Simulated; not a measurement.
# LuMn6Ge6, r2SCAN: a self-consistent calculation at fixed positions

Program: an electronic-structure code (development build), plane waves with its own PAW datasets. The cell is a slab in vacuum. It was generated, and needn't be a real material.

## Input

Lengths are in Å, energies in eV and positions fractional. Keys for the starting density, mixing and convergence are left out.

```yaml
crystal:
  lattice:
    - [8.137154, 0.0, 0.0]
    - [-0.228354, 5.095549, 0.0]
    - [0.0, 0.0, 20.13166962]
  atoms:
    - { symbol: Lu, position: [0.99465, 0.043209, 0.43105375] }
    - { symbol: Mn, position: [0.24405, 0.559858, 0.4246467] }
    - { symbol: Mn, position: [0.234359, 0.369607, 0.53568208] }
    - { symbol: Mn, position: [0.256676, 0.85516, 0.54725457] }
    - { symbol: Mn, position: [0.766587, 0.830737, 0.54972631] }
    - { symbol: Mn, position: [0.734058, 0.340793, 0.54105133] }
    - { symbol: Mn, position: [0.771477, 0.614277, 0.42222032] }
    - { symbol: Ge, position: [0.530131, 0.051585, 0.57608085] }
    - { symbol: Ge, position: [0.496947, 0.62567, 0.49263316] }
    - { symbol: Ge, position: [0.028158, 0.119224, 0.57777968] }
    - { symbol: Ge, position: [0.982203, 0.621161, 0.50146055] }
    - { symbol: Ge, position: [0.362474, 0.065876, 0.4396489] }
    - { symbol: Ge, position: [0.655656, 0.168879, 0.43667217] }
kpoints:
  mp_grid: { grid: [3, 4, 1], shift: [0.0, 0.5, 0.0] }
magnetization:
  spin_polarized: false
scf:
  occupations: { method: fermi_dirac }
  lower_state_search: "off"
hamiltonian:
  pseudopotentials: { kind: paw }
  xc: r2scan
efield:
  axis: 3
  dipole_correction: true
basis:
  ecutwfc: 500
```

## Result

- Free energy: -63971.2774 eV per cell, -4920.8675 eV per atom (its zero depends on the PAW datasets)
- Energy extrapolated to zero smearing: -63970.9634 eV per cell
- Valence electrons: 199
- k-points at the start of the run: 6
- Spin: not polarised

Electrons near each atom are the smooth valence density's integral over a sphere (radii in Å: Lu 1.40, Mn 1.40, Ge 1.40). The spheres may overlap, only waves up to 11 Å⁻¹ are summed, and the values aren't ionic charges.

| Atom | Electrons |
|---|---|
| Lu 1 | 22.90 |
| Mn 2 | 14.30 |
| Mn 3 | 14.73 |
| Mn 4 | 14.66 |
| Mn 5 | 14.69 |
| Mn 6 | 14.73 |
| Mn 7 | 14.43 |
| Ge 8 | 13.09 |
| Ge 9 | 13.08 |
| Ge 10 | 13.10 |
| Ge 11 | 13.41 |
| Ge 12 | 13.03 |
| Ge 13 | 13.15 |

Long-wave Fourier components of the smooth valence density, as its integral over the cell times exp(-iG·r), in electrons:

| h k l | d, Å | Re | Im |
|---|---|---|---|
| 0 0 1 | 20.132 | -184 | -6.20 |
| 0 0 2 | 10.066 | 143 | 9.72 |
| 1 0 0 | 8.129 | 10.7 | 2.89 |
| 1 0 1 | 7.538 | -9.04 | -6.16 |
| 1 0 -1 | 7.538 | -9.61 | 1.38 |
| 0 0 3 | 6.711 | -86.0 | -8.84 |
| 1 0 2 | 6.324 | 5.16 | 7.39 |
| 1 0 -2 | 6.324 | 5.89 | -5.28 |
| 1 0 3 | 5.175 | -0.39 | -6.19 |
| 1 0 -3 | 5.175 | -0.70 | 7.63 |
| 0 1 0 | 5.096 | 17.1 | -1.76 |
| 0 0 4 | 5.033 | 27.3 | 3.36 |
| 0 1 1 | 4.940 | -11.5 | 5.78 |
| 0 1 -1 | 4.940 | -16.0 | -4.60 |

This state isn't known to be the ground state.
